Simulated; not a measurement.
# Rh3Si2Al2, PBEsol with spin-orbit coupling: a self-consistent calculation at fixed positions

Program: an electronic-structure code (development build), plane waves with its own PAW datasets. The cell is a known structure type with other elements put in, at an estimated volume. It was generated, and needn't be a real material.

## Input

Lengths are in Å, energies in eV and positions fractional. Keys for the starting density, mixing and convergence are left out.

```yaml
crystal:
  lattice:
    - [0.0, 0.0, 4.184873]
    - [3.462548, 0.0, 0.0]
    - [1.731274, 8.059236, -2.092436]
  atoms:
    - { symbol: Rh, position: [0.0, 0.5, 0.0] }
    - { symbol: Si, position: [0.3665, 0.6335, 0.733] }
    - { symbol: Si, position: [0.6335, 0.3665, 0.267] }
    - { symbol: Al, position: [0.4357, 0.0643, 0.8714] }
    - { symbol: Al, position: [0.5643, 0.9357, 0.1286] }
    - { symbol: Rh, position: [0.185, 0.815, 0.37] }
    - { symbol: Rh, position: [0.815, 0.185, 0.63] }
kpoints:
  mp_grid: { grid: [5, 5, 3], shift: [0.0, 0.5, 0.0] }
magnetization:
  noncollinear: true
  spin_orbit: true
scf:
  occupations: { method: fermi_dirac }
hamiltonian:
  pseudopotentials: { kind: paw_fr }
  xc: pbesol
basis:
  ecutwfc: 420
```

## Result

- Free energy: -21306.6382 eV per cell, -3043.8055 eV per atom (its zero depends on the PAW datasets)
- Energy extrapolated to zero smearing: -21306.5330 eV per cell
- Valence electrons: 65
- k-points at the start of the run: 38
- Spin: spinor wavefunctions, with every site's spin moment under 0.01 μB

Electrons near each atom are the smooth valence density's integral over a sphere (radii in Å: Rh 1.40, Si 1.40, Al 1.40). The spheres may overlap, only waves up to 11 Å⁻¹ are summed, and the values aren't ionic charges.

| Atom | Electrons |
|---|---|
| Rh 1 | 15.97 |
| Si 2 | 3.62 |
| Si 3 | 3.62 |
| Al 4 | 3.05 |
| Al 5 | 3.05 |
| Rh 6 | 15.87 |
| Rh 7 | 15.87 |

Long-wave Fourier components of the smooth valence density, as its integral over the cell times exp(-iG·r), in electrons:

| h k l | d, Å | Re | Im |
|---|---|---|---|
| 0 0 1 | 8.059 | -3.23 | 0.00 |
| 1 0 0 | 4.051 | 18.4 | 0.00 |
| 1 0 -1 | 4.051 | 18.4 | 0.00 |
| 0 0 2 | 4.030 | 7.38 | 0.00 |
| 0 1 0 | 3.385 | -2.84 | 0.00 |
| 0 1 1 | 3.385 | -2.84 | 0.00 |
| 1 0 1 | 3.301 | -8.50 | 0.00 |
| 1 0 -2 | 3.301 | -8.50 | 0.00 |
| 0 1 2 | 2.910 | -28.2 | 0.00 |
| 0 1 -1 | 2.910 | -28.2 | 0.00 |
| 0 0 3 | 2.686 | 24.4 | 0.00 |
| 1 1 0 | 2.668 | 10.3 | 0.00 |
| 1 -1 -1 | 2.668 | 10.3 | 0.00 |
| 1 0 2 | 2.554 | 26.4 | 0.00 |

This state isn't known to be the ground state.
